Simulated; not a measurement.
# CaSi2, PBE: a self-consistent calculation at fixed positions

Program: an electronic-structure code (development build), plane waves with its own PAW datasets. The cell is strained, with displaced atoms. It was generated, and needn't be a real material.

## Input

Lengths are in Å, energies in eV and positions fractional. Keys for the starting density, mixing and convergence are left out.

```yaml
crystal:
  lattice:
    - [3.801303, 0.010913, 0.004514]
    - [-1.891201, 3.316877, 0.011162]
    - [0.006097, 0.020929, 5.141909]
  atoms:
    - { symbol: Ca, position: [0.109126, 0.044823, 0.979312] }
    - { symbol: Si, position: [0.273319, 0.63329, 0.465257] }
    - { symbol: Si, position: [0.753121, 0.427507, 0.592773] }
kpoints:
  mp_grid: { grid: [5, 5, 4], shift: [0.5, 0.5, 0.0] }
magnetization:
  spin_polarized: false
scf:
  occupations: { method: cold, width: 0.0135 }
  lower_state_search: "off"
hamiltonian:
  pseudopotentials: { kind: paw }
  xc: pbe
basis:
  ecutwfc: 420
```

## Result

- Free energy: -3086.8814 eV per cell, -1028.9605 eV per atom (its zero depends on the PAW datasets)
- Energy extrapolated to zero smearing: -3086.8814 eV per cell
- Valence electrons: 18
- k-points at the start of the run: 51
- Spin: not polarised

Electrons near each atom are the smooth valence density's integral over a sphere (radii in Å: Ca 1.40, Si 1.40). The spheres may overlap, only waves up to 11 Å⁻¹ are summed, and the values aren't ionic charges.

| Atom | Electrons |
|---|---|
| Ca 1 | 8.47 |
| Si 2 | 3.79 |
| Si 3 | 3.86 |

Long-wave Fourier components of the smooth valence density, as its integral over the cell times exp(-iG·r), in electrons:

| h k l | d, Å | Re | Im |
|---|---|---|---|
| 0 0 1 | 5.142 | 2.97 | 1.93 |
| 0 1 0 | 3.322 | 3.51 | -1.25 |
| 1 0 0 | 3.308 | 4.53 | -3.80 |
| 1 -1 0 | 3.291 | 3.88 | -2.58 |
| 0 1 1 | 2.801 | 6.89 | -1.45 |
| 1 0 1 | 2.789 | 3.74 | -2.57 |
| 0 1 -1 | 2.780 | 5.63 | -2.11 |
| 1 -1 -1 | 2.775 | 4.78 | -2.59 |
| 1 0 -1 | 2.774 | 4.25 | -3.73 |
| 1 -1 1 | 2.770 | 6.57 | -1.54 |
| 0 0 2 | 2.571 | 5.43 | 0.96 |
| 0 1 2 | 2.041 | 3.61 | -0.01 |
| 1 0 2 | 2.036 | 3.51 | -1.62 |
| 1 -1 -2 | 2.028 | 2.85 | -2.29 |

This state isn't known to be the ground state.
